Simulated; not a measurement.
# Gd2Cr2O8, PBE: a self-consistent calculation at fixed positions

Program: an electronic-structure code (development build), plane waves with its own PAW datasets. The cell is disordered. It was generated, and needn't be a real material.

## Input

Lengths are in Å, energies in eV and positions fractional. Keys for the starting density, mixing and convergence are left out.

```yaml
crystal:
  lattice:
    - [5.506475, 0.313559, -0.380069]
    - [0.355138, 6.487965, -0.885683]
    - [-0.945059, -0.793617, 5.146568]
  atoms:
    - { symbol: Gd, position: [0.498156, 0.902401, 0.213808] }
    - { symbol: Gd, position: [0.909678, 0.254243, 0.662501] }
    - { symbol: Cr, position: [0.513136, 0.641642, 0.624246] }
    - { symbol: Cr, position: [0.035633, 0.65148, 0.148358] }
    - { symbol: O, position: [0.900918, 0.708058, 0.53621] }
    - { symbol: O, position: [0.10548, 0.895474, 0.800119] }
    - { symbol: O, position: [0.516135, 0.318938, 0.961445] }
    - { symbol: O, position: [0.084857, 0.28456, 0.193467] }
    - { symbol: O, position: [0.348201, 0.342956, 0.625946] }
    - { symbol: O, position: [0.783435, 0.431995, 0.23025] }
    - { symbol: O, position: [0.005227, 0.014872, 0.173314] }
    - { symbol: O, position: [0.463802, 0.038456, 0.774776] }
kpoints:
  mp_grid: { grid: [4, 3, 4], shift: [0.5, 0.0, 0.0] }
magnetization:
  spin_polarized: false
scf:
  occupations: { method: fermi_dirac, width: 0.0989 }
  lower_state_search: "off"
hamiltonian:
  pseudopotentials: { kind: paw }
  xc: pbe
basis:
  ecutwfc: 420
```

## Result

- Free energy: -29923.5418 eV per cell, -2493.6285 eV per atom (its zero depends on the PAW datasets)
- Energy extrapolated to zero smearing: -29922.5537 eV per cell
- Valence electrons: 112
- k-points at the start of the run: 24
- Spin: not polarised

Electrons near each atom are the smooth valence density's integral over a sphere (radii in Å: Gd 1.40, Cr 1.40, O 0.95). The spheres may overlap, only waves up to 11 Å⁻¹ are summed, and the values aren't ionic charges.

| Atom | Electrons |
|---|---|
| Gd 1 | 15.71 |
| Gd 2 | 15.65 |
| Cr 3 | 12.75 |
| Cr 4 | 12.81 |
| O 5 | 5.36 |
| O 6 | 5.33 |
| O 7 | 5.29 |
| O 8 | 5.34 |
| O 9 | 5.37 |
| O 10 | 5.35 |
| O 11 | 5.39 |
| O 12 | 5.36 |

Long-wave Fourier components of the smooth valence density, as the integral over the cell of the density times exp(-iG·r), in electrons:

| h k l | d, Å | Re | Im |
|---|---|---|---|
| 0 1 0 | 6.269 | -0.58 | 2.83 |
| 1 0 0 | 5.342 | 3.58 | 2.97 |
| 0 0 1 | 4.930 | -1.83 | -1.23 |
| 0 1 -1 | 4.512 | -5.77 | 3.80 |
| 1 1 0 | 4.170 | -2.52 | -14.8 |
| 1 0 -1 | 4.127 | 3.31 | 0.84 |
| 1 -1 0 | 3.970 | -9.33 | 2.79 |
| 1 1 -1 | 3.961 | -5.46 | -7.16 |
| 0 1 1 | 3.450 | 19.9 | -2.96 |
| 1 0 1 | 3.268 | 3.10 | -13.1 |
| 0 2 0 | 3.135 | -12.2 | 4.53 |
| 1 -1 -1 | 3.092 | -6.27 | -24.2 |
| 1 -1 1 | 3.092 | -11.7 | -0.21 |
| 0 2 -1 | 3.043 | 2.36 | 19.5 |

This state isn't known to be the ground state. Spin polarisation was switched off, and a magnetic state may lie much lower.
